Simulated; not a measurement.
# Na4Hg4Zn, PBE: a self-consistent calculation at fixed positions

Program: an electronic-structure code (development build), plane waves with its own PAW datasets. The cell is a crystal's, with a point defect. It was generated, and needn't be a real material.

## Input

Lengths are in Å, energies in eV and positions fractional. Keys for the starting density, mixing and convergence are left out.

```yaml
crystal:
  lattice:
    - [3.841928, 5.364495, 0.045764]
    - [3.767769, -5.315078, 0.004846]
    - [-0.036673, -0.019757, -5.285657]
  atoms:
    - { symbol: Na, position: [0.356252, 0.663183, 0.747157] }
    - { symbol: Na, position: [0.616007, 0.374936, 0.261346] }
    - { symbol: Hg, position: [0.296132, 0.131473, 0.769649] }
    - { symbol: Hg, position: [0.745295, 0.851996, 0.241525] }
    - { symbol: Hg, position: [0.126292, 0.278521, 0.231394] }
    - { symbol: Hg, position: [0.871533, 0.675454, 0.741841] }
    - { symbol: Na, position: [0.799049, 0.177055, 0.762833] }
    - { symbol: Na, position: [0.203553, 0.824022, 0.216698] }
    - { symbol: Zn, position: [0.487172, 0.999212, 0.501378] }
kpoints:
  mp_grid: { grid: [3, 3, 4], shift: [0.5, 0.0, 0.0] }
magnetization:
  spin_polarized: false
scf:
  occupations: { method: fermi_dirac }
  lower_state_search: "off"
hamiltonian:
  pseudopotentials: { kind: paw }
  xc: pbe
basis:
  ecutwfc: 420
```

## Result

- Free energy: -64517.8753 eV per cell, -7168.6528 eV per atom (its zero depends on the PAW datasets)
- Energy extrapolated to zero smearing: -64517.8174 eV per cell
- Valence electrons: 128
- k-points at the start of the run: 19
- Spin: not polarised

Electrons near each atom are the smooth valence density's integral over a sphere (radii in Å: Na 1.40, Hg 1.40, Zn 1.40). The spheres may overlap, only waves up to 11 Å⁻¹ are summed, and the values aren't ionic charges.

| Atom | Electrons |
|---|---|
| Na 1 | 8.36 |
| Na 2 | 8.34 |
| Hg 3 | 18.72 |
| Hg 4 | 18.61 |
| Hg 5 | 18.54 |
| Hg 6 | 18.54 |
| Na 7 | 8.37 |
| Na 8 | 8.42 |
| Zn 9 | 11.62 |

Long-wave Fourier components of the smooth valence density, as its integral over the cell times exp(-iG·r), in electrons:

| h k l | d, Å | Re | Im |
|---|---|---|---|
| 1 0 0 | 6.236 | 1.97 | -0.98 |
| 0 1 0 | 6.158 | 19.6 | 0.78 |
| 1 -1 0 | 5.339 | 13.2 | -7.47 |
| 0 0 1 | 5.285 | -4.87 | 0.23 |
| 1 0 -1 | 4.063 | 6.19 | -0.21 |
| 0 1 -1 | 4.024 | -2.83 | -0.58 |
| 1 0 1 | 4.002 | 15.5 | -6.11 |
| 0 1 1 | 3.997 | -10.1 | -3.65 |
| 1 1 0 | 3.804 | -32.5 | -3.48 |
| 1 -1 -1 | 3.770 | -13.4 | 12.2 |
| 1 -1 1 | 3.742 | 33.7 | -9.12 |
| 2 -1 0 | 3.241 | 11.2 | 8.40 |
| 1 -2 0 | 3.208 | -9.76 | 4.35 |
| 2 0 0 | 3.118 | -27.8 | 7.71 |

This state isn't known to be the ground state.
